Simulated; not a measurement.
# Nb3Fe3Ge3, r2SCAN: a self-consistent calculation at fixed positions

Program: an electronic-structure code (development build), plane waves with its own PAW datasets. The cell is a known structure type with other elements put in, then strained and with its atoms displaced. It was generated, and needn't be a real material.

## Input

Lengths are in Å, energies in eV and positions fractional. Keys for the starting density, mixing and convergence are left out.

```yaml
crystal:
  lattice:
    - [6.616382, -0.005086, -0.018705]
    - [-3.312596, 5.71431, 0.026967]
    - [-0.010385, 0.011293, 3.66605]
  atoms:
    - { symbol: Nb, position: [0.587939, 0.00435, 0.501957] }
    - { symbol: Nb, position: [0.407506, 0.397441, 0.494813] }
    - { symbol: Nb, position: [0.992123, 0.576716, 0.489545] }
    - { symbol: Fe, position: [0.245785, 0.991571, 0.003838] }
    - { symbol: Fe, position: [0.754711, 0.749937, 0.99498] }
    - { symbol: Fe, position: [0.994901, 0.24286, 0.01173] }
    - { symbol: Ge, position: [0.331838, 0.666137, 0.997497] }
    - { symbol: Ge, position: [0.660593, 0.320411, 0.999157] }
    - { symbol: Ge, position: [0.00134, 0.00348, 0.483015] }
kpoints:
  mp_grid: { grid: [3, 3, 5], shift: [0.5, 0.5, 0.0] }
magnetization:
  spin_polarized: false
scf:
  occupations: { method: fermi_dirac }
  lower_state_search: "off"
hamiltonian:
  pseudopotentials: { kind: paw }
  xc: r2scan
basis:
  ecutwfc: 500
```

## Result

- Free energy: -40057.8952 eV per cell, -4450.8772 eV per atom (its zero depends on the PAW datasets)
- Energy extrapolated to zero smearing: -40057.7241 eV per cell
- Valence electrons: 129
- k-points at the start of the run: 23
- Spin: not polarised

Electrons near each atom are the smooth valence density's integral over a sphere (radii in Å: Nb 1.40, Fe 1.40, Ge 1.40). The spheres may overlap, only waves up to 11 Å⁻¹ are summed, and the values aren't ionic charges.

| Atom | Electrons |
|---|---|
| Nb 1 | 11.24 |
| Nb 2 | 11.20 |
| Nb 3 | 11.18 |
| Fe 4 | 15.85 |
| Fe 5 | 15.75 |
| Fe 6 | 15.86 |
| Ge 7 | 13.42 |
| Ge 8 | 13.54 |
| Ge 9 | 13.53 |

Long-wave Fourier components of the smooth valence density, as its integral over the cell times exp(-iG·r), in electrons:

| h k l | d, Å | Re | Im |
|---|---|---|---|
| 1 -1 0 | 5.729 | 6.00 | -0.76 |
| 1 0 0 | 5.722 | 7.67 | 0.33 |
| 0 1 0 | 5.712 | 8.68 | -1.74 |
| 0 0 1 | 3.666 | 24.3 | -2.49 |
| 2 -1 0 | 3.308 | 9.85 | 10.1 |
| 1 -2 0 | 3.302 | 8.86 | -9.67 |
| 1 1 0 | 3.298 | 9.87 | -8.58 |
| 1 -1 -1 | 3.099 | -3.76 | 0.86 |
| 0 1 1 | 3.094 | -3.33 | 0.85 |
| 1 0 -1 | 3.089 | -2.12 | 2.40 |
| 1 0 1 | 3.084 | -3.51 | -2.34 |
| 1 -1 1 | 3.077 | -3.31 | -0.54 |
| 0 1 -1 | 3.077 | -0.82 | 2.44 |
| 2 -2 0 | 2.865 | 2.16 | 0.02 |

This state isn't known to be the ground state.
